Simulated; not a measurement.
# RbSbF6, r2SCAN: a self-consistent calculation at fixed positions

Program: an electronic-structure code (development build), plane waves with its own PAW datasets. The cell is a known structure type with other elements put in, at an estimated volume, with no exact symmetry. It was generated, and needn't be a real material.

## Input

Lengths are in Å, energies in eV and positions fractional. Keys for the starting density, mixing and convergence are left out.

```yaml
crystal:
  lattice:
    - [3.80677618, 2.04654987, 2.70208078]
    - [-4.02529183, 2.32621819, 2.7839559]
    - [0.13294207, -4.35840476, 2.7311165]
  atoms:
    - { symbol: Rb, position: [0.487177, 0.520633, 0.508444] }
    - { symbol: Sb, position: [0.01776, 0.005268, 0.006366] }
    - { symbol: F, position: [0.202916, 0.283024, 0.925407] }
    - { symbol: F, position: [0.924523, 0.18511, 0.285012] }
    - { symbol: F, position: [0.288091, 0.915058, 0.206597] }
    - { symbol: F, position: [0.816785, 0.722079, 0.083164] }
    - { symbol: F, position: [0.093749, 0.792521, 0.717293] }
    - { symbol: F, position: [0.720905, 0.092614, 0.788593] }
kpoints:
  mp_grid: { grid: [4, 4, 4], shift: [0.0, 0.5, 0.0] }
magnetization:
  spin_polarized: false
scf:
  occupations: { method: gaussian, width: 0.0466 }
  lower_state_search: "off"
hamiltonian:
  pseudopotentials: { kind: paw }
  xc: r2scan
basis:
  ecutwfc: 500
```

## Result

- Free energy: -14639.6598 eV per cell, -1829.9575 eV per atom (its zero depends on the PAW datasets)
- Energy extrapolated to zero smearing: -14639.6598 eV per cell
- Valence electrons: 66
- k-points at the start of the run: 32
- Spin: not polarised

Electrons near each atom are the smooth valence density's integral over a sphere (radii in Å: Rb 1.40, Sb 1.40, F 0.96). The spheres may overlap, only waves up to 11 Å⁻¹ are summed, and the values aren't ionic charges.

| Atom | Electrons |
|---|---|
| Rb 1 | 7.43 |
| Sb 2 | 15.13 |
| F 3 | 6.84 |
| F 4 | 6.87 |
| F 5 | 6.82 |
| F 6 | 6.81 |
| F 7 | 6.80 |
| F 8 | 6.74 |

Long-wave Fourier components of the smooth valence density, as the integral over the cell of the density times exp(-iG·r), in electrons:

| h k l | d, Å | Re | Im |
|---|---|---|---|
| 0 1 0 | 5.350 | 18.2 | 0.58 |
| 0 0 1 | 5.107 | 17.1 | -0.32 |
| 1 0 0 | 5.059 | 18.1 | -2.60 |
| 0 1 -1 | 3.927 | 14.7 | 0.51 |
| 1 -1 0 | 3.908 | 15.1 | 0.20 |
| 1 0 -1 | 3.692 | 16.0 | 0.01 |
| 1 0 1 | 3.504 | 15.2 | -2.17 |
| 0 1 1 | 3.498 | 14.9 | -2.56 |
| 1 1 0 | 3.481 | 15.8 | -0.79 |
| 1 -1 1 | 3.171 | 11.5 | -3.84 |
| 1 -1 -1 | 3.040 | 11.3 | -0.52 |
| 1 1 -1 | 3.038 | 10.2 | -1.05 |
| 1 1 1 | 2.739 | -20.8 | 0.02 |
| 0 2 0 | 2.675 | -1.67 | -2.46 |

This state isn't known to be the ground state.
